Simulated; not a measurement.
# HoO6BrBa2, PBE +U: a self-consistent calculation at fixed positions

Program: an electronic-structure code (development build), plane waves with its own PAW datasets. The cell is a known structure type with other elements put in, at an estimated volume. It was generated, and needn't be a real material.

## Input

Lengths are in Å, energies in eV and positions fractional. Keys for the starting density, mixing and convergence are left out.

```yaml
crystal:
  lattice:
    - [0.0, 4.377034, 4.377034]
    - [4.377034, 0.0, 4.377034]
    - [4.377034, 4.377034, 0.0]
  atoms:
    - { symbol: Ho, position: [0.5, 0.5, 0.5], spin: 4.0 }
    - { symbol: O, position: [0.75, 0.25, 0.25] }
    - { symbol: O, position: [0.25, 0.75, 0.25] }
    - { symbol: O, position: [0.25, 0.75, 0.75] }
    - { symbol: O, position: [0.75, 0.25, 0.75] }
    - { symbol: O, position: [0.25, 0.25, 0.75] }
    - { symbol: O, position: [0.75, 0.75, 0.25] }
    - { symbol: Br, position: [0.0, 0.0, 0.0] }
    - { symbol: Ba, position: [0.25, 0.25, 0.25] }
    - { symbol: Ba, position: [0.75, 0.75, 0.75] }
kpoints:
  mp_grid: { grid: [4, 4, 4], shift: [0.0, 0.0, 0.0] }
magnetization:
  spin_polarized: true
scf:
  occupations: { method: cold, width: 0.0201 }
hamiltonian:
  pseudopotentials: { kind: paw }
  xc: pbe
  hubbard:
    projectors: all-electron-ortho-atomic
    sites: [{ species: Ho, l: f, u_eff: 2.54 }]
    double_counting: amf
basis:
  ecutwfc: 420
```

## Result

- Free energy: -29411.1843 eV per cell, -2941.1184 eV per atom (its zero depends on the PAW datasets)
- Energy extrapolated to zero smearing: -29411.1843 eV per cell
- Valence electrons: 84
- k-points at the start of the run: 36 (the crystal's symmetry wasn't imposed)
- Spin: collinear
- Total spin moment of the cell: about 4.0 μB

Electrons near each atom are the smooth valence density's integral over a sphere (radii in Å: Ho 1.40, O 0.95, Br 1.40, Ba 1.40). The spheres may overlap, only waves up to 11 Å⁻¹ are summed, and the values aren't ionic charges. The spin moments are the program's own, from other spheres that don't overlap.

| Atom | Electrons | Spin moment, μB |
|---|---|---|
| Ho 1 | 19.15 | 3.88 |
| O 2 | 5.55 | 0.01 |
| O 3 | 5.55 | 0.01 |
| O 4 | 5.55 | 0.01 |
| O 5 | 5.55 | 0.01 |
| O 6 | 5.55 | 0.01 |
| O 7 | 5.55 | 0.01 |
| Br 8 | 5.83 | 0.00 |
| Ba 9 | 7.31 | 0.00 |
| Ba 10 | 7.31 | 0.00 |

Eigenvalues of the Hubbard occupation matrices (spin up; spin down):

- Ho 1 4f: 0.99 0.99 0.99 1.00 1.00 1.00 1.00; 0.02 0.03 0.03 0.04 0.99 0.99 1.00

Long-wave Fourier components of the smooth valence density, as its integral over the cell times exp(-iG·r), in electrons:

| h k l | d, Å | Re | Im |
|---|---|---|---|
| 0 0 1 | 5.054 | -12.6 | 0.00 |
| 0 1 0 | 5.054 | -12.6 | 0.00 |
| 1 0 0 | 5.054 | -12.6 | 0.00 |
| 1 1 1 | 5.054 | -12.6 | 0.00 |
| 0 1 1 | 4.377 | 19.9 | 0.00 |
| 1 0 1 | 4.377 | 19.9 | 0.00 |
| 1 1 0 | 4.377 | 19.9 | 0.00 |
| 0 1 -1 | 3.095 | 14.3 | 0.00 |
| 1 0 -1 | 3.095 | 14.3 | 0.00 |
| 1 1 2 | 3.095 | 14.3 | 0.00 |
| 1 2 1 | 3.095 | 14.3 | 0.00 |
| 1 -1 0 | 3.095 | 14.3 | 0.00 |
| 2 1 1 | 3.095 | 14.3 | 0.00 |
| 0 1 2 | 2.639 | -10.3 | 0.00 |

This state isn't known to be the ground state. An open f shell has many self-consistent states, and a run often ends in a higher one.
